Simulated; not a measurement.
# Ag2InLa, HSE06 with spin-orbit coupling: a self-consistent calculation at fixed positions

Program: an electronic-structure code (development build), plane waves with its own PAW datasets. The cell is strained, with displaced atoms. It was generated, and needn't be a real material.

## Input

Lengths are in Å, energies in eV and positions fractional. Keys for the starting density, mixing and convergence are left out.

```yaml
crystal:
  lattice:
    - [-0.01273, 3.701319, 3.538157]
    - [3.636396, 0.014257, 3.51117]
    - [3.699241, 3.737177, -0.048588]
  atoms:
    - { symbol: Ag, position: [0.249095, 0.249214, 0.21236] }
    - { symbol: Ag, position: [0.754517, 0.732173, 0.791101] }
    - { symbol: In, position: [0.942508, 0.949337, 0.028097] }
    - { symbol: La, position: [0.508052, 0.453977, 0.540401] }
kpoints:
  mp_grid: { grid: [3, 3, 3], shift: [0, 0, 0] }
magnetization:
  noncollinear: true
  spin_orbit: true
scf:
  occupations: { method: fermi_dirac, width: 0.0604 }
hamiltonian:
  pseudopotentials: { kind: paw_fr }
  xc: hse06
basis:
  ecutwfc: 420
```

## Result

The hybrid ran on the mesh above. Its free energy and density were then corrected to a 4×4×4 mesh, by adding the change that a PBE run showed between the two meshes.

- Free energy: -27039.8210 eV per cell, -6759.9553 eV per atom (its zero depends on the PAW datasets)
- Valence electrons: 62
- k-points at the start of the run: 14
- Spin: spinor wavefunctions, with every site's spin moment under 0.01 μB

Electrons near each atom are the smooth valence density's integral over a sphere (radii in Å: Ag 1.40, In 1.40, La 1.40). The spheres may overlap, only waves up to 11 Å⁻¹ are summed, and the values aren't ionic charges.

| Atom | Electrons |
|---|---|
| Ag 1 | 18.11 |
| Ag 2 | 18.12 |
| In 3 | 11.45 |
| La 4 | 8.17 |

Long-wave Fourier components of the smooth valence density, as the integral over the cell of the density times exp(-iG·r), in electrons:

| h k l | d, Å | Re | Im |
|---|---|---|---|
| 0 0 1 | 4.263 | 11.0 | -0.20 |
| 1 0 0 | 4.209 | 3.33 | 3.72 |
| 1 1 1 | 4.187 | -4.14 | 4.49 |
| 0 1 0 | 4.167 | 1.59 | 1.15 |
| 1 0 1 | 3.712 | -14.0 | 0.63 |
| 0 1 1 | 3.673 | -14.1 | 0.09 |
| 1 1 0 | 3.548 | -16.5 | 5.31 |
| 1 1 2 | 2.629 | 29.5 | 1.84 |
| 1 -1 0 | 2.594 | 31.6 | -2.25 |
| 1 0 -1 | 2.579 | 30.1 | 3.88 |
| 0 1 -1 | 2.572 | 29.3 | 5.99 |
| 2 1 1 | 2.558 | 28.6 | 5.22 |
| 1 2 1 | 2.526 | 28.5 | 7.41 |
| 1 0 2 | 2.243 | -5.74 | 1.47 |

This state isn't known to be the ground state.
